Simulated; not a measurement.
# Au2Sb2Se2, PBE: a self-consistent calculation at fixed positions

Program: an electronic-structure code (development build), plane waves with its own PAW datasets. The cell is a known structure type with other elements put in, at an estimated volume. It was generated, and needn't be a real material.

## Input

Lengths are in Å, energies in eV and positions fractional. Keys for the starting density, mixing and convergence are left out.

```yaml
crystal:
  lattice:
    - [3.220372, 3.956376, 0.0]
    - [3.220372, -3.956376, 0.0]
    - [0.0, 0.0, -6.404656]
  atoms:
    - { symbol: Au, position: [0.0, 0.0, 0.0] }
    - { symbol: Au, position: [0.0, 0.0, 0.5] }
    - { symbol: Sb, position: [0.369, 0.631, 0.75] }
    - { symbol: Sb, position: [0.631, 0.369, 0.25] }
    - { symbol: Se, position: [0.7933, 0.2067, 0.75] }
    - { symbol: Se, position: [0.2067, 0.7933, 0.25] }
kpoints:
  mp_grid: { grid: [4, 4, 3], shift: [0.0, 0.0, 0.5] }
magnetization:
  spin_polarized: false
scf:
  occupations: { method: cold, width: 0.1231 }
  lower_state_search: "off"
hamiltonian:
  pseudopotentials: { kind: paw }
  xc: pbe
basis:
  ecutwfc: 420
```

## Result

- Free energy: -50203.5887 eV per cell, -8367.2648 eV per atom (its zero depends on the PAW datasets)
- Energy extrapolated to zero smearing: -50203.5893 eV per cell
- Valence electrons: 100
- k-points at the start of the run: 14
- Spin: not polarised

Electrons near each atom are the smooth valence density's integral over a sphere (radii in Å: Au 1.40, Sb 1.40, Se 1.40). The spheres may overlap, only waves up to 11 Å⁻¹ are summed, and the values aren't ionic charges.

| Atom | Electrons |
|---|---|
| Au 1 | 18.05 |
| Au 2 | 18.05 |
| Sb 3 | 12.74 |
| Sb 4 | 12.74 |
| Se 5 | 15.27 |
| Se 6 | 15.27 |

Long-wave Fourier components of the smooth valence density, as its integral over the cell times exp(-iG·r), in electrons:

| h k l | d, Å | Re | Im |
|---|---|---|---|
| 0 1 0 | 4.995 | 22.6 | 0.00 |
| 1 0 0 | 4.995 | 22.6 | 0.00 |
| 1 -1 0 | 3.956 | 5.29 | 0.00 |
| 0 1 1 | 3.939 | 8.57 | 0.00 |
| 0 1 -1 | 3.939 | -8.57 | 0.00 |
| 1 0 1 | 3.939 | -8.57 | 0.00 |
| 1 0 -1 | 3.939 | 8.57 | 0.00 |
| 1 -1 1 | 3.366 | -31.0 | 0.00 |
| 1 -1 -1 | 3.366 | 31.0 | 0.00 |
| 1 1 0 | 3.220 | 65.9 | 0.00 |
| 0 0 2 | 3.202 | -16.2 | 0.00 |
| 0 1 2 | 2.696 | 26.5 | 0.00 |
| 0 1 -2 | 2.696 | 26.5 | 0.00 |
| 1 0 2 | 2.696 | 26.5 | 0.00 |

This state isn't known to be the ground state.
